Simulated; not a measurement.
# YSi2, PBE with spin-orbit coupling: a self-consistent calculation at fixed positions

Program: an electronic-structure code (development build), plane waves with its own PAW datasets. The cell is a known structure type with other elements put in, then strained and with its atoms displaced. It was generated, and needn't be a real material.

## Input

Lengths are in Å, energies in eV and positions fractional. Keys for the starting density, mixing and convergence are left out.

```yaml
crystal:
  lattice:
    - [1.863621, 3.400152, 0.01358]
    - [-1.856544, 3.396066, -0.041682]
    - [0.058434, -0.017156, 4.053264]
  atoms:
    - { symbol: "Y", position: [0.009274, 0.986946, 0.025814] }
    - { symbol: Si, position: [0.330021, 0.28859, 0.485451] }
    - { symbol: Si, position: [0.637079, 0.67844, 0.529723] }
kpoints:
  mp_grid: { grid: [6, 6, 5], shift: [0.0, 0.5, 0.0] }
magnetization:
  noncollinear: true
  spin_orbit: true
scf:
  occupations: { method: fermi_dirac }
hamiltonian:
  pseudopotentials: { kind: paw_fr }
  xc: pbe
basis:
  ecutwfc: 420
```

## Result

- Free energy: -5121.6917 eV per cell, -1707.2306 eV per atom (its zero depends on the PAW datasets)
- Energy extrapolated to zero smearing: -5121.6652 eV per cell
- Valence electrons: 19
- k-points at the start of the run: 90
- Spin: spinor wavefunctions, with every site's spin moment under 0.01 μB

Electrons near each atom are the smooth valence density's integral over a sphere (radii in Å: Y 1.40, Si 1.40). The spheres may overlap, only waves up to 11 Å⁻¹ are summed, and the values aren't ionic charges.

| Atom | Electrons |
|---|---|
| Y 1 | 9.07 |
| Si 2 | 4.06 |
| Si 3 | 4.05 |

Long-wave Fourier components of the smooth valence density, as its integral over the cell times exp(-iG·r), in electrons:

| h k l | d, Å | Re | Im |
|---|---|---|---|
| 0 0 1 | 4.052 | 2.92 | -0.96 |
| 1 1 0 | 3.398 | 4.29 | -0.24 |
| 1 0 0 | 3.266 | 4.17 | -0.52 |
| 0 1 0 | 3.259 | 4.88 | 0.38 |
| 1 1 -1 | 2.615 | 4.97 | 0.98 |
| 1 1 1 | 2.593 | 5.25 | -0.45 |
| 0 1 -1 | 2.577 | 4.73 | 1.13 |
| 1 0 1 | 2.570 | 4.77 | -0.90 |
| 1 0 -1 | 2.516 | 4.93 | 0.56 |
| 0 1 1 | 2.504 | 4.24 | -0.32 |
| 0 0 2 | 2.026 | 2.85 | -0.90 |
| 2 1 0 | 1.937 | 2.60 | -0.09 |
| 1 2 0 | 1.933 | 2.55 | 0.27 |
| 1 -1 0 | 1.859 | 2.13 | -0.33 |

This state isn't known to be the ground state.
